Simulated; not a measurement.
# Na4Si2Mg2S8, r2SCAN: a self-consistent calculation at fixed positions

Program: an electronic-structure code (development build), plane waves with its own PAW datasets. The cell is a known structure type with other elements put in, at an estimated volume. It was generated, and needn't be a real material.

## Input

Lengths are in Å, energies in eV and positions fractional. Keys for the starting density, mixing and convergence are left out.

```yaml
crystal:
  lattice:
    - [7.967003, 0.0, 0.0]
    - [0.0, 6.792442, 0.0]
    - [0.0, 0.0, 6.509072]
  atoms:
    - { symbol: Na, position: [0.25258, 0.17753, 0.4935] }
    - { symbol: Na, position: [0.24742, 0.82247, 0.9935] }
    - { symbol: Na, position: [0.74742, 0.17753, 0.4935] }
    - { symbol: Na, position: [0.75258, 0.82247, 0.9935] }
    - { symbol: Si, position: [0.0, 0.3227, 0.0001] }
    - { symbol: Si, position: [0.5, 0.6773, 0.5001] }
    - { symbol: Mg, position: [0.0, 0.6544, 0.5008] }
    - { symbol: Mg, position: [0.5, 0.3456, 0.0008] }
    - { symbol: S, position: [0.2286, 0.1643, 0.121] }
    - { symbol: S, position: [0.2714, 0.8357, 0.621] }
    - { symbol: S, position: [0.7714, 0.1643, 0.121] }
    - { symbol: S, position: [0.7286, 0.8357, 0.621] }
    - { symbol: S, position: [0.0, 0.3083, 0.6574] }
    - { symbol: S, position: [0.5, 0.6917, 0.1574] }
    - { symbol: S, position: [0.0, 0.6368, 0.1078] }
    - { symbol: S, position: [0.5, 0.3632, 0.6078] }
kpoints:
  mp_grid: { grid: [3, 3, 3], shift: [0.5, 0.5, 0.5] }
magnetization:
  spin_polarized: false
scf:
  occupations: { method: fermi_dirac }
  lower_state_search: "off"
hamiltonian:
  pseudopotentials: { kind: paw }
  xc: r2scan
basis:
  ecutwfc: 500
```

## Result

- Free energy: -18348.9450 eV per cell, -1146.8091 eV per atom (its zero depends on the PAW datasets)
- Energy extrapolated to zero smearing: -18348.9450 eV per cell
- Valence electrons: 112
- k-points at the start of the run: 8
- Spin: not polarised

Electrons near each atom are the smooth valence density's integral over a sphere (radii in Å: Na 1.40, Si 1.40, Mg 1.40, S 1.32). The spheres may overlap, only waves up to 11 Å⁻¹ are summed, and the values aren't ionic charges.

| Atom | Electrons |
|---|---|
| Na 1 | 8.68 |
| Na 2 | 8.68 |
| Na 3 | 8.68 |
| Na 4 | 8.68 |
| Si 5 | 3.48 |
| Si 6 | 3.48 |
| Mg 7 | 8.80 |
| Mg 8 | 8.80 |
| S 9 | 5.43 |
| S 10 | 5.43 |
| S 11 | 5.43 |
| S 12 | 5.43 |
| S 13 | 5.46 |
| S 14 | 5.46 |
| S 15 | 5.44 |
| S 16 | 5.44 |

Long-wave Fourier components of the smooth valence density, as its integral over the cell times exp(-iG·r), in electrons:

| h k l | d, Å | Re | Im |
|---|---|---|---|
| 0 1 0 | 6.792 | 1.85 | 0.00 |
| 1 1 0 | 5.169 | 0.00 | 6.26 |
| 1 -1 0 | 5.169 | 0.00 | -6.26 |
| 1 0 1 | 5.041 | -7.66 | 0.32 |
| 1 0 -1 | 5.041 | -7.66 | -0.32 |
| 0 1 1 | 4.700 | -0.47 | 8.98 |
| 0 1 -1 | 4.700 | 0.47 | 8.98 |
| 1 1 1 | 4.048 | 5.89 | 0.02 |
| 1 1 -1 | 4.048 | 5.89 | -0.02 |
| 1 -1 1 | 4.048 | 5.89 | 0.02 |
| 1 -1 -1 | 4.048 | 5.89 | -0.02 |
| 2 0 0 | 3.983 | -10.3 | 0.00 |
| 2 1 0 | 3.436 | -35.1 | 0.00 |
| 2 -1 0 | 3.436 | -35.1 | 0.00 |

This state isn't known to be the ground state.
